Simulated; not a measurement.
# Mn2Se2, r2SCAN0: a self-consistent calculation at fixed positions

Program: an electronic-structure code (development build), plane waves with its own PAW datasets. The cell is a known structure type with other elements put in, at an estimated volume. It was generated, and needn't be a real material.

## Input

Lengths are in Å, energies in eV and positions fractional. Keys for the starting density, mixing and convergence are left out.

```yaml
crystal:
  lattice:
    - [4.166057, 0.0, 0.0]
    - [-2.083028, 3.607914, 0.0]
    - [0.0, 0.0, 6.739456]
  atoms:
    - { symbol: Mn, position: [0.33333, 0.66667, 0.0], spin: 4.5 }
    - { symbol: Mn, position: [0.66666, 0.33333, 0.5], spin: -4.5 }
    - { symbol: Se, position: [0.33333, 0.66667, 0.385], spin: 0.0 }
    - { symbol: Se, position: [0.66666, 0.33333, 0.885], spin: 0.0 }
kpoints:
  mp_grid: { grid: [5, 5, 3], shift: [0, 0, 0] }
magnetization:
  spin_polarized: true
scf:
  occupations: { method: fermi_dirac }
hamiltonian:
  pseudopotentials: { kind: paw }
  xc: r2scan0
basis:
  ecutwfc: 500
```

## Result

- Free energy: -18765.0638 eV per cell, -4691.2659 eV per atom (its zero depends on the PAW datasets)
- Energy extrapolated to zero smearing: -18765.0638 eV per cell
- Valence electrons: 62
- k-points at the start of the run: 12
- Spin: collinear
- Total spin moment of the cell: about 0.0 μB

Electrons near each atom are the smooth valence density's integral over a sphere (radii in Å: Mn 1.40, Se 1.40). The spheres may overlap, only waves up to 11 Å⁻¹ are summed, and the values aren't ionic charges. The spin moments are the program's own, from other spheres that don't overlap.

| Atom | Electrons | Spin moment, μB |
|---|---|---|
| Mn 1 | 13.98 | 4.46 |
| Mn 2 | 13.98 | -4.46 |
| Se 3 | 15.28 | -0.01 |
| Se 4 | 15.28 | 0.01 |

Long-wave Fourier components of the smooth valence density, as its integral over the cell times exp(-iG·r), in electrons:

| h k l | d, Å | Re | Im |
|---|---|---|---|
| 1 -1 0 | 3.608 | -23.5 | 0.00 |
| 0 1 0 | 3.608 | -23.5 | 0.00 |
| 1 0 0 | 3.608 | -23.5 | 0.00 |
| 0 0 2 | 3.370 | 24.8 | 23.4 |
| 1 -1 1 | 3.181 | 13.0 | 3.64 |
| 1 -1 -1 | 3.181 | -13.0 | 3.64 |
| 0 1 1 | 3.181 | 13.0 | 3.64 |
| 0 1 -1 | 3.181 | -13.0 | 3.64 |
| 1 0 1 | 3.181 | -13.0 | -3.64 |
| 1 0 -1 | 3.181 | 13.0 | -3.64 |
| 0 1 2 | 2.463 | -10.3 | -9.32 |
| 0 1 -2 | 2.463 | -10.3 | 9.32 |
| 1 0 2 | 2.463 | -10.3 | -9.32 |
| 1 0 -2 | 2.463 | -10.3 | 9.32 |

This state isn't known to be the ground state.
